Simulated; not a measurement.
# Li4Be2, r2SCAN: a self-consistent calculation at fixed positions

Program: an electronic-structure code (development build), plane waves with its own PAW datasets. The cell is a known structure type with other elements put in, at an estimated volume. It was generated, and needn't be a real material.

## Input

Lengths are in Å, energies in eV and positions fractional. Keys for the starting density, mixing and convergence are left out.

```yaml
crystal:
  lattice:
    - [3.324407, 0.0, 0.0]
    - [0.0, 3.324407, 0.0]
    - [0.0, 0.0, 6.168823]
  atoms:
    - { symbol: Li, position: [0.75, 0.25, 0.0] }
    - { symbol: Li, position: [0.25, 0.75, 0.0] }
    - { symbol: Li, position: [0.25, 0.25, 0.3452] }
    - { symbol: Li, position: [0.75, 0.75, 0.6548] }
    - { symbol: Be, position: [0.25, 0.25, 0.71946] }
    - { symbol: Be, position: [0.75, 0.75, 0.28054] }
kpoints:
  mp_grid: { grid: [5, 5, 3], shift: [0.0, 0.0, 0.5] }
magnetization:
  spin_polarized: false
scf:
  occupations: { method: fermi_dirac }
  lower_state_search: "off"
hamiltonian:
  pseudopotentials: { kind: paw }
  xc: r2scan
basis:
  ecutwfc: 500
```

## Result

- Free energy: -1003.9237 eV per cell, -167.3206 eV per atom (its zero depends on the PAW datasets)
- Energy extrapolated to zero smearing: -1003.9005 eV per cell
- Valence electrons: 16
- k-points at the start of the run: 12
- Spin: not polarised

Electrons near each atom are the smooth valence density's integral over a sphere (radii in Å: Li 1.40, Be 1.31). The spheres may overlap, only waves up to 11 Å⁻¹ are summed, and the values aren't ionic charges.

| Atom | Electrons |
|---|---|
| Li 1 | 3.15 |
| Li 2 | 3.15 |
| Li 3 | 3.05 |
| Li 4 | 3.05 |
| Be 5 | 1.60 |
| Be 6 | 1.60 |

Long-wave Fourier components of the smooth valence density, as its integral over the cell times exp(-iG·r), in electrons:

| h k l | d, Å | Re | Im |
|---|---|---|---|
| 0 0 1 | 6.169 | 1.74 | 0.00 |
| 0 0 2 | 3.084 | 1.38 | 0.00 |
| 0 1 1 | 2.926 | -2.12 | 0.00 |
| 0 1 -1 | 2.926 | 2.12 | 0.00 |
| 1 0 1 | 2.926 | -2.12 | 0.00 |
| 1 0 -1 | 2.926 | 2.12 | 0.00 |
| 1 1 0 | 2.351 | -0.24 | 0.00 |
| 1 -1 0 | 2.351 | 0.24 | 0.00 |
| 0 1 2 | 2.261 | 3.00 | 0.00 |
| 0 1 -2 | 2.261 | -3.00 | 0.00 |
| 1 0 2 | 2.261 | 3.00 | 0.00 |
| 1 0 -2 | 2.261 | -3.00 | 0.00 |
| 1 1 1 | 2.197 | 4.79 | 0.00 |
| 1 1 -1 | 2.197 | 4.79 | 0.00 |

This state isn't known to be the ground state.
